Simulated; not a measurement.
# IBi2HoN4, r2SCAN +U: a self-consistent calculation at fixed positions

Program: an electronic-structure code (development build), plane waves with its own PAW datasets. The cell is a known structure type with other elements put in, at an estimated volume. It was generated, and needn't be a real material.

## Input

Lengths are in Å, energies in eV and positions fractional. Keys for the starting density, mixing and convergence are left out.

```yaml
crystal:
  lattice:
    - [3.953692, 0.0, 0.0]
    - [0.0, 3.953692, 0.0]
    - [0.0, 0.0, 9.696815]
  atoms:
    - { symbol: I, position: [0.0, 0.0, 0.5] }
    - { symbol: Bi, position: [0.5, 0.5, 0.7416] }
    - { symbol: Bi, position: [0.5, 0.5, 0.2584] }
    - { symbol: Ho, position: [0.0, 0.0, 0.0], spin: 4.0 }
    - { symbol: "N", position: [0.5, 0.0, 0.858] }
    - { symbol: "N", position: [0.0, 0.5, 0.858] }
    - { symbol: "N", position: [0.5, 0.0, 0.142] }
    - { symbol: "N", position: [0.0, 0.5, 0.142] }
kpoints:
  mp_grid: { grid: [5, 5, 2], shift: [0.5, 0.5, 0.5] }
magnetization:
  spin_polarized: true
scf:
  occupations: { method: fermi_dirac }
hamiltonian:
  pseudopotentials: { kind: paw }
  xc: r2scan
  hubbard:
    projectors: all-electron-ortho-atomic
    sites: [{ species: Ho, l: f, u_eff: 4.72 }]
    double_counting: amf
basis:
  ecutwfc: 500
```

## Result

- Free energy: -45223.2986 eV per cell, -5652.9123 eV per atom (its zero depends on the PAW datasets)
- Energy extrapolated to zero smearing: -45223.2397 eV per cell
- Valence electrons: 88
- k-points at the start of the run: 25 (the crystal's symmetry wasn't imposed)
- Spin: collinear
- Total spin moment of the cell: about 5.1 μB

Electrons near each atom are the smooth valence density's integral over a sphere (radii in Å: I 1.40, Bi 1.40, Ho 1.40, N 1.02). The spheres may overlap, only waves up to 11 Å⁻¹ are summed, and the values aren't ionic charges. The spin moments are the program's own, from other spheres that don't overlap.

| Atom | Electrons | Spin moment, μB |
|---|---|---|
| I 1 | 15.11 | 0.01 |
| Bi 2 | 12.79 | 0.00 |
| Bi 3 | 12.79 | 0.00 |
| Ho 4 | 18.89 | 2.06 |
| N 5 | 4.71 | 0.70 |
| N 6 | 4.71 | 0.70 |
| N 7 | 4.71 | 0.70 |
| N 8 | 4.71 | 0.70 |

Eigenvalues of the Hubbard occupation matrices (spin up; spin down):

- Ho 4 4f: 0.04 0.99 1.00 1.00 1.00 1.00 1.00; 0.00 0.00 0.01 0.99 0.99 1.00 1.00

Long-wave Fourier components of the smooth valence density, as its integral over the cell times exp(-iG·r), in electrons:

| h k l | d, Å | Re | Im |
|---|---|---|---|
| 0 0 1 | 9.697 | 14.5 | 0.00 |
| 0 0 2 | 4.848 | 4.75 | 0.00 |
| 0 1 0 | 3.954 | 8.27 | 0.00 |
| 1 0 0 | 3.954 | 8.27 | 0.00 |
| 0 1 1 | 3.661 | 4.41 | 0.00 |
| 0 1 -1 | 3.661 | 4.41 | 0.00 |
| 1 0 1 | 3.661 | 4.41 | 0.00 |
| 1 0 -1 | 3.661 | 4.41 | 0.00 |
| 0 0 3 | 3.232 | -6.87 | 0.00 |
| 0 1 2 | 3.064 | 39.9 | 0.00 |
| 0 1 -2 | 3.064 | 39.9 | 0.00 |
| 1 0 2 | 3.064 | 39.9 | 0.00 |
| 1 0 -2 | 3.064 | 39.9 | 0.00 |
| 1 1 0 | 2.796 | 23.8 | 0.00 |

This state isn't known to be the ground state. An open f shell has many self-consistent states, and a run often ends in a higher one.
